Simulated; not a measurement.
# Be8Sr2, r2SCAN0: a self-consistent calculation at fixed positions

Program: an electronic-structure code (development build), plane waves with its own PAW datasets. The cell is a known structure type with other elements put in, then strained and with its atoms displaced. It was generated, and needn't be a real material.

## Input

Lengths are in Å, energies in eV and positions fractional. Keys for the starting density, mixing and convergence are left out.

```yaml
crystal:
  lattice:
    - [-3.031444, 2.932661, 3.661957]
    - [2.991765, -3.034858, 3.708497]
    - [3.034052, 3.037466, -3.738035]
  atoms:
    - { symbol: Be, position: [0.865124, 0.370163, 0.241097] }
    - { symbol: Be, position: [0.374227, 0.124964, 0.500003] }
    - { symbol: Be, position: [0.12785, 0.628774, 0.754154] }
    - { symbol: Be, position: [0.623096, 0.870728, 0.501835] }
    - { symbol: Sr, position: [0.254619, 0.253474, 0.001705] }
    - { symbol: Sr, position: [0.748311, 0.750894, 0.000644] }
    - { symbol: Be, position: [0.334738, 0.838009, 0.164831] }
    - { symbol: Be, position: [0.832725, 0.669158, 0.498032] }
    - { symbol: Be, position: [0.658058, 0.150852, 0.823362] }
    - { symbol: Be, position: [0.171415, 0.324406, 0.498823] }
kpoints:
  mp_grid: { grid: [3, 2, 3], shift: [0, 0, 0] }
magnetization:
  spin_polarized: false
scf:
  occupations: { method: fermi_dirac }
hamiltonian:
  pseudopotentials: { kind: paw }
  xc: r2scan0
basis:
  ecutwfc: 500
```

## Result

The hybrid ran on the mesh above. Its free energy and density were then corrected to a 4×4×4 mesh, by adding the change that an r2SCAN run showed between the two meshes.

- Free energy: -7842.5830 eV per cell, -784.2583 eV per atom (its zero depends on the PAW datasets)
- Valence electrons: 36
- k-points at the start of the run: 10
- Spin: not polarised

Electrons near each atom are the smooth valence density's integral over a sphere (radii in Å: Be 1.31, Sr 1.40). The spheres may overlap, only waves up to 11 Å⁻¹ are summed, and the values aren't ionic charges.

| Atom | Electrons |
|---|---|
| Be 1 | 2.49 |
| Be 2 | 2.62 |
| Be 3 | 2.51 |
| Be 4 | 2.60 |
| Sr 5 | 8.22 |
| Sr 6 | 8.22 |
| Be 7 | 2.44 |
| Be 8 | 2.45 |
| Be 9 | 2.48 |
| Be 10 | 2.40 |

Long-wave Fourier components of the smooth valence density, as its integral over the cell times exp(-iG·r), in electrons:

| h k l | d, Å | Re | Im |
|---|---|---|---|
| 0 1 -1 | 4.699 | -0.07 | -0.04 |
| 1 0 -1 | 4.688 | -0.18 | 0.02 |
| 0 1 0 | 4.641 | 0.16 | 0.05 |
| 1 0 0 | 4.579 | -0.48 | -0.02 |
| 0 0 1 | 4.242 | 9.58 | -0.04 |
| 1 -1 0 | 4.239 | 9.71 | -0.02 |
| 1 1 -1 | 3.684 | -3.35 | 0.30 |
| 1 -1 -1 | 3.013 | 8.36 | 0.21 |
| 1 -1 1 | 2.984 | 8.08 | -0.03 |
| 1 1 -2 | 2.818 | -10.0 | 0.03 |
| 0 2 -1 | 2.797 | -9.85 | 0.18 |
| 2 0 -1 | 2.765 | -9.76 | 0.02 |
| 1 1 0 | 2.746 | -9.70 | 0.19 |
| 1 0 -2 | 2.545 | -0.19 | -0.06 |

This state isn't known to be the ground state.
